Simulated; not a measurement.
# C2Rb2Pd, r2SCAN: a self-consistent calculation at fixed positions

Program: an electronic-structure code (development build), plane waves with its own PAW datasets. The cell is strained, with displaced atoms. It was generated, and needn't be a real material.

## Input

Lengths are in Å, energies in eV and positions fractional. Keys for the starting density, mixing and convergence are left out.

```yaml
crystal:
  lattice:
    - [2.556136, 4.598169, 0.016169]
    - [-2.706745, 4.685123, -0.029357]
    - [0.044937, -0.007516, 5.316606]
  atoms:
    - { symbol: C, position: [0.002637, 0.985838, 0.376062] }
    - { symbol: C, position: [0.992886, 0.980777, 0.616972] }
    - { symbol: Rb, position: [0.332392, 0.326628, 0.283852] }
    - { symbol: Rb, position: [0.658383, 0.662072, 0.717456] }
    - { symbol: Pd, position: [0.011729, 0.011427, 0.998919] }
kpoints:
  mp_grid: { grid: [4, 4, 4], shift: [0.0, 0.5, 0.0] }
magnetization:
  spin_polarized: false
scf:
  occupations: { method: fermi_dirac, width: 0.0989 }
  lower_state_search: "off"
hamiltonian:
  pseudopotentials: { kind: paw }
  xc: r2scan
basis:
  ecutwfc: 500
```

## Result

- Free energy: -14045.1217 eV per cell, -2809.0243 eV per atom (its zero depends on the PAW datasets)
- Energy extrapolated to zero smearing: -14045.1216 eV per cell
- Valence electrons: 44
- k-points at the start of the run: 32
- Spin: not polarised

Electrons near each atom are the smooth valence density's integral over a sphere (radii in Å: C 1.06, Rb 1.40, Pd 1.40). The spheres may overlap, only waves up to 11 Å⁻¹ are summed, and the values aren't ionic charges.

| Atom | Electrons |
|---|---|
| C 1 | 4.22 |
| C 2 | 4.21 |
| Rb 3 | 7.48 |
| Rb 4 | 7.48 |
| Pd 5 | 17.54 |

Long-wave Fourier components of the smooth valence density, as its integral over the cell times exp(-iG·r), in electrons:

| h k l | d, Å | Re | Im |
|---|---|---|---|
| 0 0 1 | 5.316 | 7.85 | 0.01 |
| 0 1 0 | 4.642 | 15.4 | -0.60 |
| 1 1 0 | 4.640 | 15.4 | -1.78 |
| 1 0 0 | 4.513 | 15.0 | -1.18 |
| 0 1 -1 | 3.525 | 18.7 | -0.98 |
| 1 1 -1 | 3.500 | 1.60 | -2.86 |
| 1 1 1 | 3.491 | 18.3 | -1.81 |
| 0 1 1 | 3.469 | 1.56 | -1.58 |
| 1 0 1 | 3.464 | 1.66 | -1.18 |
| 1 0 -1 | 3.418 | 18.2 | -0.71 |
| 1 2 0 | 2.705 | 21.4 | -0.68 |
| 0 0 2 | 2.658 | 4.40 | 0.19 |
| 1 -1 0 | 2.630 | 21.0 | -0.42 |
| 2 1 0 | 2.629 | 20.7 | -1.10 |

This state isn't known to be the ground state.
